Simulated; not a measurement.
# P2Cl2Ti2, a composed functional: a self-consistent calculation at fixed positions

Program: an electronic-structure code (development build), plane waves with its own PAW datasets. The cell is a known structure type with other elements put in, at an estimated volume. It was generated, and needn't be a real material.

## Input

Lengths are in Å, energies in eV and positions fractional. Keys for the starting density, mixing and convergence are left out.

```yaml
crystal:
  lattice:
    - [4.080983, 0.0, 0.0]
    - [0.0, 3.62287, 0.0]
    - [0.0, 0.0, 8.67182]
  atoms:
    - { symbol: P, position: [0.75, 0.75, 0.9446] }
    - { symbol: P, position: [0.25, 0.25, 0.0554] }
    - { symbol: Cl, position: [0.25, 0.25, 0.66804] }
    - { symbol: Cl, position: [0.75, 0.75, 0.33196] }
    - { symbol: Ti, position: [0.25, 0.75, 0.88068] }
    - { symbol: Ti, position: [0.75, 0.25, 0.11932] }
kpoints:
  mp_grid: { grid: [3, 4, 1], shift: [0, 0, 0] }
magnetization:
  spin_polarized: false
scf:
  occupations: { method: gaussian, width: 0.0267 }
hamiltonian:
  pseudopotentials: { kind: paw }
  xc: { exchange: pbesol, correlation: pbesol, exx: { coeff: 0.099 } }
basis:
  ecutwfc: 420
```

## Result

The hybrid ran on the mesh above. Its free energy and density were then corrected to a 5×5×2 mesh, by adding the change that a PBEsol run showed between the two meshes.

- Free energy: -8567.3054 eV per cell, -1427.8842 eV per atom (its zero depends on the PAW datasets)
- Valence electrons: 48
- k-points at the start of the run: 6
- Spin: not polarised

Electrons near each atom are the smooth valence density's integral over a sphere (radii in Å: P 1.39, Cl 1.28, Ti 1.40). The spheres may overlap, only waves up to 11 Å⁻¹ are summed, and the values aren't ionic charges.

| Atom | Electrons |
|---|---|
| P 1 | 5.34 |
| P 2 | 5.34 |
| Cl 3 | 6.15 |
| Cl 4 | 6.15 |
| Ti 5 | 11.59 |
| Ti 6 | 11.59 |

Long-wave Fourier components of the smooth valence density, as its integral over the cell times exp(-iG·r), in electrons:

| h k l | d, Å | Re | Im |
|---|---|---|---|
| 0 0 1 | 8.672 | 18.2 | 0.00 |
| 0 0 2 | 4.336 | 1.07 | 0.00 |
| 1 0 1 | 3.692 | 17.2 | 0.00 |
| 1 0 -1 | 3.692 | -17.2 | 0.00 |
| 0 1 1 | 3.343 | -5.11 | 0.00 |
| 0 1 -1 | 3.343 | 5.11 | 0.00 |
| 1 0 2 | 2.972 | 6.28 | 0.00 |
| 1 0 -2 | 2.972 | -6.28 | 0.00 |
| 0 0 3 | 2.891 | -0.39 | 0.00 |
| 0 1 2 | 2.780 | -20.9 | 0.00 |
| 0 1 -2 | 2.780 | 20.9 | 0.00 |
| 1 1 0 | 2.709 | 4.49 | 0.00 |
| 1 -1 0 | 2.709 | -4.49 | 0.00 |
| 1 1 1 | 2.586 | 9.61 | 0.00 |

This state isn't known to be the ground state.
